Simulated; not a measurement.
# InP, HSE06: a self-consistent calculation at fixed positions

Program: an electronic-structure code (development build), plane waves with its own PAW datasets. The cell is a known structure type with other elements put in, at an estimated volume. It was generated, and needn't be a real material.

## Input

Lengths are in Å, energies in eV and positions fractional. Keys for the starting density, mixing and convergence are left out.

```yaml
crystal:
  lattice:
    - [0.0, 3.826, 0.0]
    - [3.826, 0.0, 0.0]
    - [1.913, 1.913, -2.977608]
  atoms:
    - { symbol: In, position: [0.0, 0.0, 0.0] }
    - { symbol: P, position: [0.428, 0.428, 0.144] }
kpoints:
  mp_grid: { grid: [3, 3, 4], shift: [0, 0, 0] }
magnetization:
  spin_polarized: false
scf:
  occupations: { method: fermi_dirac }
hamiltonian:
  pseudopotentials: { kind: paw }
  xc: hse06
basis:
  ecutwfc: 420
```

## Result

The hybrid ran on the mesh above. Its free energy and density were then corrected to a 6×6×6 mesh, by adding the change that a PBE run showed between the two meshes.

- Free energy: -6357.8792 eV per cell, -3178.9396 eV per atom (its zero depends on the PAW datasets)
- Valence electrons: 18
- k-points at the start of the run: 14
- Spin: not polarised

Electrons near each atom are the smooth valence density's integral over a sphere (radii in Å: In 1.40, P 1.39). The spheres may overlap, only waves up to 11 Å⁻¹ are summed, and the values aren't ionic charges.

| Atom | Electrons |
|---|---|
| In 1 | 11.41 |
| P 2 | 4.47 |

Long-wave Fourier components of the smooth valence density, as its integral over the cell times exp(-iG·r), in electrons:

| h k l | d, Å | Re | Im |
|---|---|---|---|
| 0 1 0 | 3.219 | 6.11 | -0.94 |
| 0 1 1 | 3.219 | 6.11 | 0.93 |
| 1 0 0 | 3.219 | 6.11 | -0.94 |
| 1 0 1 | 3.219 | 6.11 | 0.93 |
| 0 0 1 | 2.978 | 8.55 | -1.35 |
| 1 1 1 | 2.705 | 8.19 | 0.00 |
| 1 -1 0 | 2.705 | 8.19 | 0.00 |
| 1 1 0 | 2.002 | 4.95 | 0.21 |
| 1 1 2 | 2.002 | 4.95 | -0.20 |
| 1 -1 1 | 2.002 | 4.95 | -0.20 |
| 1 -1 -1 | 2.002 | 4.95 | 0.20 |
| 0 2 1 | 1.913 | 4.63 | 0.00 |
| 2 0 1 | 1.913 | 4.63 | 0.00 |
| 0 1 2 | 1.762 | 3.92 | -0.06 |

This state isn't known to be the ground state.
